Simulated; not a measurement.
# TeAg2Nb3S6, a composed functional: a self-consistent calculation at fixed positions

Program: an electronic-structure code (development build), plane waves with its own PAW datasets. The cell is a known structure type with other elements put in, then strained and with its atoms displaced. It was generated, and needn't be a real material.

## Input

Lengths are in Å, energies in eV and positions fractional. Keys for the starting density, mixing and convergence are left out.

```yaml
crystal:
  lattice:
    - [2.720335, 4.866835, -0.065163]
    - [-2.666319, 4.835649, -0.063136]
    - [-0.002939, -0.1074, 8.31586]
  atoms:
    - { symbol: Te, position: [0.977984, 0.022036, 0.003041] }
    - { symbol: Ag, position: [0.365959, 0.274971, 0.006979] }
    - { symbol: Ag, position: [0.661893, 0.682439, 0.001519] }
    - { symbol: Nb, position: [0.371223, 0.648173, 0.500818] }
    - { symbol: Nb, position: [0.666952, 0.980207, 0.517465] }
    - { symbol: Nb, position: [0.966895, 0.35322, 0.500021] }
    - { symbol: S, position: [0.67056, 0.67976, 0.311075] }
    - { symbol: S, position: [0.672175, 0.681318, 0.673863] }
    - { symbol: S, position: [0.345183, 0.341296, 0.318096] }
    - { symbol: S, position: [0.321488, 0.331797, 0.663389] }
    - { symbol: S, position: [0.038106, 0.000817, 0.346529] }
    - { symbol: S, position: [0.013391, 0.988489, 0.672854] }
kpoints:
  mp_grid: { grid: [4, 4, 2], shift: [0.5, 0.0, 0.0] }
magnetization:
  spin_polarized: false
scf:
  occupations: { method: gaussian, width: 0.016 }
  lower_state_search: "off"
hamiltonian:
  pseudopotentials: { kind: paw }
  xc: { exchange: { rpw86: 0.46, pbe: 0.54 }, correlation: pbe }
basis:
  ecutwfc: 420
```

## Result

- Free energy: -41395.4037 eV per cell, -3449.6170 eV per atom (its zero depends on the PAW datasets)
- Energy extrapolated to zero smearing: -41395.4031 eV per cell
- Valence electrons: 129
- k-points at the start of the run: 16
- Spin: not polarised

Electrons near each atom are the smooth valence density's integral over a sphere (radii in Å: Te 1.40, Ag 1.40, Nb 1.40, S 1.32). The spheres may overlap, only waves up to 11 Å⁻¹ are summed, and the values aren't ionic charges.

| Atom | Electrons |
|---|---|
| Te 1 | 13.96 |
| Ag 2 | 17.94 |
| Ag 3 | 17.94 |
| Nb 4 | 12.19 |
| Nb 5 | 12.22 |
| Nb 6 | 12.28 |
| S 7 | 5.73 |
| S 8 | 6.11 |
| S 9 | 5.58 |
| S 10 | 5.80 |
| S 11 | 5.84 |
| S 12 | 5.71 |

Long-wave Fourier components of the smooth valence density, as its integral over the cell times exp(-iG·r), in electrons:

| h k l | d, Å | Re | Im |
|---|---|---|---|
| 0 0 1 | 8.314 | 0.05 | -0.06 |
| 1 1 0 | 4.850 | -7.63 | -3.64 |
| 1 0 0 | 4.732 | -8.55 | 5.58 |
| 0 1 0 | 4.686 | 1.76 | -0.97 |
| 1 1 -1 | 4.238 | -5.48 | 1.78 |
| 0 0 2 | 4.157 | 55.9 | -4.67 |
| 1 1 1 | 4.142 | -6.99 | 0.86 |
| 1 0 -1 | 4.136 | -3.69 | 0.28 |
| 0 1 -1 | 4.104 | 5.10 | -5.35 |
| 1 0 1 | 4.089 | -6.58 | 1.73 |
| 0 1 1 | 4.061 | 3.23 | -2.33 |
| 1 1 -2 | 3.198 | -7.23 | -4.74 |
| 1 0 -2 | 3.144 | -7.49 | 3.35 |
| 0 1 -2 | 3.129 | 1.79 | -1.01 |

This state isn't known to be the ground state.
